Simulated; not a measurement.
# RuNaO2, a composed functional: a self-consistent calculation at fixed positions

Program: an electronic-structure code (development build), plane waves with its own PAW datasets. The cell is strained, with displaced atoms. It was generated, and needn't be a real material.

## Input

Lengths are in Å, energies in eV and positions fractional. Keys for the starting density, mixing and convergence are left out.

```yaml
crystal:
  lattice:
    - [1.533358, 2.737421, 0.085584]
    - [-1.518702, 2.728959, 0.012494]
    - [0.128239, -1.718988, 5.415995]
  atoms:
    - { symbol: Ru, position: [0.608559, 0.418905, 0.521866], spin: 2.0 }
    - { symbol: Na, position: [0.003723, 0.056923, 0.956326] }
    - { symbol: O, position: [0.198753, 0.23745, 0.663402] }
    - { symbol: O, position: [0.727906, 0.804509, 0.348975] }
kpoints:
  mp_grid: { grid: [7, 7, 4], shift: [0, 0, 0] }
magnetization:
  spin_polarized: true
scf:
  occupations: { method: fermi_dirac }
hamiltonian:
  pseudopotentials: { kind: paw }
  xc:
    exchange: hjs_pbesol
    correlation: pbesol
    exx: { coeff: 0.268, omega: 0.163 }
basis:
  ecutwfc: 420
```

## Result

- Free energy: -8438.6464 eV per cell, -2109.6616 eV per atom (its zero depends on the PAW datasets)
- Energy extrapolated to zero smearing: -8438.6463 eV per cell
- Valence electrons: 37
- k-points at the start of the run: 99
- Spin: collinear
- Total spin moment of the cell: about 1.0 μB

Electrons near each atom are the smooth valence density's integral over a sphere (radii in Å: Ru 1.40, Na 1.40, O 0.95). The spheres may overlap, only waves up to 11 Å⁻¹ are summed, and the values aren't ionic charges. The spin moments are the program's own, from other spheres that don't overlap.

| Atom | Electrons | Spin moment, μB |
|---|---|---|
| Ru 1 | 16.64 | 0.47 |
| Na 2 | 8.42 | 0.00 |
| O 3 | 6.01 | 0.08 |
| O 4 | 5.86 | 0.09 |

Long-wave Fourier components of the smooth valence density, as the integral over the cell of the density times exp(-iG·r), in electrons:

| h k l | d, Å | Re | Im |
|---|---|---|---|
| 0 0 1 | 5.441 | -11.8 | 4.22 |
| 0 0 2 | 2.721 | 10.2 | 1.26 |
| 1 1 -1 | 2.678 | -1.39 | -3.30 |
| 1 0 0 | 2.658 | 0.40 | 5.40 |
| 1 1 0 | 2.620 | 6.49 | -4.62 |
| 0 1 0 | 2.614 | 0.18 | -6.54 |
| 0 1 -1 | 2.546 | 4.05 | 1.99 |
| 1 0 -1 | 2.492 | 6.00 | -7.74 |
| 1 0 1 | 2.297 | 16.2 | -2.75 |
| 1 1 -2 | 2.233 | 14.6 | -3.10 |
| 0 1 1 | 2.203 | 16.8 | 1.14 |
| 1 1 1 | 2.134 | 4.34 | 1.73 |
| 0 1 -2 | 2.086 | 4.24 | -9.02 |
| 1 0 -2 | 2.007 | 4.23 | 1.08 |

This state isn't known to be the ground state.
